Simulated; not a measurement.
# Rh3Gd3Pr3, r2SCAN: a self-consistent calculation at fixed positions

Program: an electronic-structure code (development build), plane waves with its own PAW datasets. The cell is a known structure type with other elements put in, at an estimated volume. It was generated, and needn't be a real material.

## Input

Lengths are in Å, energies in eV and positions fractional. Keys for the starting density, mixing and convergence are left out.

```yaml
crystal:
  lattice:
    - [7.70801526, 0.0, 0.0]
    - [-3.85400763, 6.67533825, 0.0]
    - [0.0, 0.0, 3.97898314]
  atoms:
    - { symbol: Rh, position: [0.3333, 0.6667, 0.0], spin: 1.0 }
    - { symbol: Rh, position: [0.6667, 0.3333, 0.0], spin: 1.0 }
    - { symbol: Gd, position: [0.40603, 0.0, 0.5], spin: 7.0 }
    - { symbol: Gd, position: [0.59397, 0.59397, 0.5], spin: 7.0 }
    - { symbol: Gd, position: [0.0, 0.40603, 0.5], spin: 7.0 }
    - { symbol: Pr, position: [0.7427, 0.0, 0.0], spin: 2.0 }
    - { symbol: Pr, position: [0.2573, 0.2573, 0.0], spin: 2.0 }
    - { symbol: Pr, position: [0.0, 0.7427, 0.0], spin: 2.0 }
    - { symbol: Rh, position: [0.0, 0.0, 0.5], spin: 1.0 }
kpoints:
  mp_grid: { grid: [3, 3, 5], shift: [0.0, 0.0, 0.0] }
magnetization:
  spin_polarized: true
scf:
  occupations: { method: fermi_dirac }
hamiltonian:
  pseudopotentials: { kind: paw }
  xc: r2scan
basis:
  ecutwfc: 500
```

## Result

- Free energy: -68134.6462 eV per cell, -7570.5162 eV per atom (its zero depends on the PAW datasets)
- Energy extrapolated to zero smearing: -68134.4286 eV per cell
- Valence electrons: 144
- k-points at the start of the run: 12
- Spin: collinear
- Total spin moment of the cell: about 30.9 μB

Electrons near each atom are the smooth valence density's integral over a sphere (radii in Å: Rh 1.40, Gd 1.40, Pr 1.40). The spheres may overlap, only waves up to 11 Å⁻¹ are summed, and the values aren't ionic charges. The spin moments are the program's own, from other spheres that don't overlap.

| Atom | Electrons | Spin moment, μB |
|---|---|---|
| Rh 1 | 16.35 | -0.10 |
| Rh 2 | 16.35 | -0.10 |
| Gd 3 | 15.80 | 7.30 |
| Gd 4 | 15.80 | 7.29 |
| Gd 5 | 15.80 | 7.30 |
| Pr 6 | 10.74 | 2.28 |
| Pr 7 | 10.73 | 2.25 |
| Pr 8 | 10.74 | 2.28 |
| Rh 9 | 16.58 | -0.12 |

Long-wave Fourier components of the smooth valence density, as its integral over the cell times exp(-iG·r), in electrons:

| h k l | d, Å | Re | Im |
|---|---|---|---|
| 0 1 0 | 6.675 | -0.68 | 0.00 |
| 1 0 0 | 6.675 | -0.68 | 0.00 |
| 1 -1 0 | 6.675 | -0.70 | 0.00 |
| 0 0 1 | 3.979 | -1.72 | 0.00 |
| 1 1 0 | 3.854 | 14.3 | -9.62 |
| 1 -2 0 | 3.854 | 14.3 | -9.62 |
| 2 -1 0 | 3.854 | 14.3 | 9.62 |
| 0 1 1 | 3.418 | -10.1 | 0.01 |
| 0 1 -1 | 3.418 | -10.1 | 0.01 |
| 1 0 1 | 3.418 | -10.1 | 0.01 |
| 1 0 -1 | 3.418 | -10.1 | 0.01 |
| 1 -1 1 | 3.418 | -10.1 | 0.00 |
| 1 -1 -1 | 3.418 | -10.1 | 0.00 |
| 0 2 0 | 3.338 | 13.5 | 0.00 |

This state isn't known to be the ground state. An open f shell has many self-consistent states, and a run often ends in a higher one.
